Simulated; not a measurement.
# Sr2SbMnO6, PBE +U: a self-consistent calculation at fixed positions

Program: an electronic-structure code (development build), plane waves with its own PAW datasets. The cell matches entry 2101591 of the Crystallography Open Database, at 0.995 times its volume per atom.

## Input

Lengths are in Å, energies in eV and positions fractional. Keys for the starting density, mixing and convergence are left out.

```yaml
crystal:
  lattice:
    - [-2.7582847, 2.7582847, 4.01264037]
    - [2.7582847, -2.7582847, 4.01264037]
    - [2.7582847, 2.7582847, -4.01264037]
  atoms:
    - { symbol: Sr, position: [0.258, 0.758, 0.5] }
    - { symbol: Sr, position: [0.758, 0.258, 0.5] }
    - { symbol: Sb, position: [0.001, 0.001, 0.0] }
    - { symbol: Mn, position: [0.496, 0.496, 0.0], spin: 4.5 }
    - { symbol: O, position: [0.767, 0.767, 0.0] }
    - { symbol: O, position: [0.232, 0.232, 0.0] }
    - { symbol: O, position: [0.263, 0.263, 0.482] }
    - { symbol: O, position: [0.263, 0.781, 0.0] }
    - { symbol: O, position: [0.781, 0.781, 0.518] }
    - { symbol: O, position: [0.781, 0.263, 0.0] }
kpoints:
  mp_grid: { grid: [4, 4, 5], shift: [0.5, 0.5, 0.0] }
magnetization:
  spin_polarized: true
scf:
  occupations: { method: gaussian, width: 0.046 }
  lower_state_search: "off"
hamiltonian:
  pseudopotentials: { kind: paw }
  xc: pbe
  hubbard:
    projectors: all-electron-ortho-atomic
    sites: [{ species: Mn, l: d, u: 2.72, j: 0.57 }]
basis:
  ecutwfc: 420
```

## Result

- Free energy: -20880.4420 eV per cell, -2088.0442 eV per atom (its zero depends on the PAW datasets)
- Energy extrapolated to zero smearing: -20880.4416 eV per cell
- Valence electrons: 86
- k-points at the start of the run: 26
- Spin: collinear
- Total spin moment of the cell: about 4.0 μB

Electrons near each atom are the smooth valence density's integral over a sphere (radii in Å: Sr 1.40, Sb 1.40, Mn 1.40, O 0.95). The spheres may overlap, only waves up to 11 Å⁻¹ are summed, and the values aren't ionic charges. The spin moments are the program's own, from other spheres that don't overlap.

| Atom | Electrons | Spin moment, μB |
|---|---|---|
| Sr 1 | 8.05 | 0.00 |
| Sr 2 | 8.05 | 0.00 |
| Sb 3 | 15.00 | 0.01 |
| Mn 4 | 14.54 | 3.45 |
| O 5 | 5.79 | 0.02 |
| O 6 | 5.82 | 0.01 |
| O 7 | 5.80 | 0.00 |
| O 8 | 5.80 | 0.00 |
| O 9 | 5.80 | 0.00 |
| O 10 | 5.80 | 0.00 |

Eigenvalues of the Hubbard occupation matrices (spin up; spin down):

- Mn 4 3d: 0.55 0.93 1.00 1.00 1.00; 0.08 0.08 0.09 0.15 0.23

Long-wave Fourier components of the smooth valence density, as the integral over the cell of the density times exp(-iG·r), in electrons:

| h k l | d, Å | Re | Im |
|---|---|---|---|
| 0 1 0 | 4.546 | 1.38 | -0.55 |
| 0 1 -1 | 4.546 | 1.38 | -0.55 |
| 1 0 0 | 4.546 | 1.38 | -0.55 |
| 1 0 -1 | 4.546 | 1.38 | -0.55 |
| 1 1 -1 | 4.013 | 19.8 | -4.08 |
| 0 0 1 | 3.901 | 20.3 | 0.00 |
| 1 -1 0 | 3.901 | 20.3 | 0.00 |
| 0 2 -1 | 2.797 | 18.0 | -0.49 |
| 1 1 0 | 2.797 | 18.0 | -0.49 |
| 1 1 -2 | 2.797 | 18.0 | -0.49 |
| 2 0 -1 | 2.797 | 18.0 | -0.49 |
| 1 -1 1 | 2.758 | 17.7 | 0.00 |
| 1 -1 -1 | 2.758 | 17.7 | 0.00 |
| 1 2 -2 | 2.407 | -3.25 | -1.16 |

This state isn't known to be the ground state.
